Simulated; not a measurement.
# Fe4Si2F8N, a composed functional: a self-consistent calculation at fixed positions

Program: an electronic-structure code (development build), plane waves with its own PAW datasets. The cell is a crystal's, with a point defect. It was generated, and needn't be a real material.

## Input

Lengths are in Å, energies in eV and positions fractional. Keys for the starting density, mixing and convergence are left out.

```yaml
crystal:
  lattice:
    - [0.014221, 4.291999, 4.317137]
    - [4.380093, -0.034202, 4.365561]
    - [4.289923, 4.250252, 0.055968]
  atoms:
    - { symbol: Fe, position: [0.637194, 0.626387, 0.600158] }
    - { symbol: Fe, position: [0.103715, 0.630504, 0.647979] }
    - { symbol: Fe, position: [0.621211, 0.632711, 0.118785] }
    - { symbol: Fe, position: [0.6279, 0.161012, 0.6077] }
    - { symbol: Si, position: [0.991919, 0.967174, 0.026215] }
    - { symbol: Si, position: [0.247771, 0.25409, 0.234366] }
    - { symbol: F, position: [0.368644, 0.327366, 0.387698] }
    - { symbol: F, position: [0.334323, 0.868683, 0.880902] }
    - { symbol: F, position: [0.393226, 0.355106, 0.908536] }
    - { symbol: F, position: [0.868161, 0.322914, 0.918873] }
    - { symbol: F, position: [0.904825, 0.375987, 0.355414] }
    - { symbol: F, position: [0.908101, 0.885495, 0.863661] }
    - { symbol: F, position: [0.353857, 0.928538, 0.363145] }
    - { symbol: F, position: [0.888559, 0.887783, 0.341051] }
    - { symbol: "N", position: [0.100975, 0.620451, 0.216506] }
kpoints:
  mp_grid: { grid: [4, 4, 4], shift: [0.0, 0.0, 0.5] }
magnetization:
  spin_polarized: false
scf:
  occupations: { method: fermi_dirac }
  lower_state_search: "off"
hamiltonian:
  pseudopotentials: { kind: paw }
  xc: { exchange: pbe, correlation: lyp }
basis:
  ecutwfc: 420
```

## Result

- Free energy: -26035.0615 eV per cell, -1735.6708 eV per atom (its zero depends on the PAW datasets)
- Energy extrapolated to zero smearing: -26034.4787 eV per cell
- Valence electrons: 133
- k-points at the start of the run: 32
- Spin: not polarised

Electrons near each atom are the smooth valence density's integral over a sphere (radii in Å: Fe 1.40, Si 1.40, F 0.96, N 1.02). The spheres may overlap, only waves up to 11 Å⁻¹ are summed, and the values aren't ionic charges.

| Atom | Electrons |
|---|---|
| Fe 1 | 15.32 |
| Fe 2 | 15.29 |
| Fe 3 | 15.23 |
| Fe 4 | 15.38 |
| Si 5 | 7.27 |
| Si 6 | 6.82 |
| F 7 | 6.80 |
| F 8 | 6.79 |
| F 9 | 6.84 |
| F 10 | 6.73 |
| F 11 | 6.83 |
| F 12 | 6.83 |
| F 13 | 6.80 |
| F 14 | 6.93 |
| N 15 | 5.04 |

Long-wave Fourier components of the smooth valence density, as its integral over the cell times exp(-iG·r), in electrons:

| h k l | d, Å | Re | Im |
|---|---|---|---|
| 0 1 0 | 5.042 | -17.1 | 15.0 |
| 1 1 1 | 4.989 | -10.2 | -7.52 |
| 1 0 0 | 4.968 | -8.50 | 13.6 |
| 0 0 1 | 4.904 | -13.5 | 8.02 |
| 0 1 1 | 4.326 | 0.44 | 4.11 |
| 1 1 0 | 4.312 | 1.75 | 4.64 |
| 1 0 1 | 4.288 | 0.86 | -4.15 |
| 1 2 1 | 3.092 | 1.12 | 3.02 |
| 1 -1 0 | 3.073 | -0.62 | -9.48 |
| 2 1 1 | 3.044 | 6.68 | -4.78 |
| 0 1 -1 | 3.037 | 0.88 | 2.31 |
| 1 1 2 | 3.019 | 4.69 | -7.75 |
| 1 0 -1 | 3.018 | 5.00 | -2.35 |
| 0 2 1 | 2.636 | 12.6 | 11.5 |

This state isn't known to be the ground state.
